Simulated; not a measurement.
# Cu2CdSnS4, r2SCAN +U: a self-consistent calculation at fixed positions

Program: an electronic-structure code (development build), plane waves with its own PAW datasets. The cell is a known structure type with other elements put in, then strained and with its atoms displaced. It was generated, and needn't be a real material.

## Input

Lengths are in Å, energies in eV and positions fractional. Keys for the starting density, mixing and convergence are left out.

```yaml
crystal:
  lattice:
    - [-0.054001, 5.69506, -0.016795]
    - [5.579116, -0.054001, -0.06003]
    - [2.822483, 2.837295, -5.532044]
  atoms:
    - { symbol: Cu, position: [0.014924, 0.007794, 0.986118] }
    - { symbol: Cu, position: [0.734879, 0.234825, 0.51502] }
    - { symbol: Cd, position: [0.239629, 0.729744, 0.511787] }
    - { symbol: Sn, position: [0.496847, 0.503752, 0.003333] }
    - { symbol: S, position: [0.375433, 0.882826, 0.74528] }
    - { symbol: S, position: [0.139958, 0.127912, 0.254685] }
    - { symbol: S, position: [0.866448, 0.352292, 0.757288] }
    - { symbol: S, position: [0.62592, 0.619876, 0.274829] }
kpoints:
  mp_grid: { grid: [4, 4, 4], shift: [0.0, 0.5, 0.0] }
magnetization:
  spin_polarized: true
scf:
  occupations: { method: fermi_dirac }
hamiltonian:
  pseudopotentials: { kind: paw }
  xc: r2scan
  hubbard:
    projectors: all-electron-ortho-atomic
    sites: [{ species: Cu, l: d, u_eff: 3.69 }]
basis:
  ecutwfc: 500
```

## Result

- Free energy: -31195.5583 eV per cell, -3899.4448 eV per atom (its zero depends on the PAW datasets)
- Energy extrapolated to zero smearing: -31195.5580 eV per cell
- Valence electrons: 96
- k-points at the start of the run: 32
- Spin: collinear, with every site's spin moment under 0.01 μB

Electrons near each atom are the smooth valence density's integral over a sphere (radii in Å: Cu 1.40, Cd 1.40, Sn 1.40, S 1.32). The spheres may overlap, only waves up to 11 Å⁻¹ are summed, and the values aren't ionic charges.

| Atom | Electrons |
|---|---|
| Cu 1 | 18.44 |
| Cu 2 | 18.57 |
| Cd 3 | 18.95 |
| Sn 4 | 12.25 |
| S 5 | 5.46 |
| S 6 | 5.46 |
| S 7 | 5.44 |
| S 8 | 5.39 |

Long-wave Fourier components of the smooth valence density, as its integral over the cell times exp(-iG·r), in electrons:

| h k l | d, Å | Re | Im |
|---|---|---|---|
| 0 0 1 | 5.493 | -6.72 | 4.21 |
| 1 0 1 | 5.069 | 6.44 | -0.28 |
| 1 0 0 | 5.042 | 5.02 | -1.83 |
| 0 1 1 | 5.017 | 7.58 | 1.41 |
| 0 1 0 | 4.930 | 6.06 | -1.56 |
| 1 -1 0 | 4.023 | -5.89 | 0.41 |
| 1 1 1 | 3.947 | -5.71 | -3.02 |
| 1 -1 -1 | 3.263 | 52.7 | 12.2 |
| 1 1 2 | 3.236 | 53.8 | 12.5 |
| 1 -1 1 | 3.228 | 51.5 | -14.3 |
| 1 1 0 | 3.175 | 51.8 | -8.13 |
| 0 1 2 | 3.092 | 4.87 | 1.11 |
| 1 0 2 | 3.089 | 6.27 | 2.41 |
| 1 0 -1 | 3.071 | 7.98 | -4.13 |

This state isn't known to be the ground state.
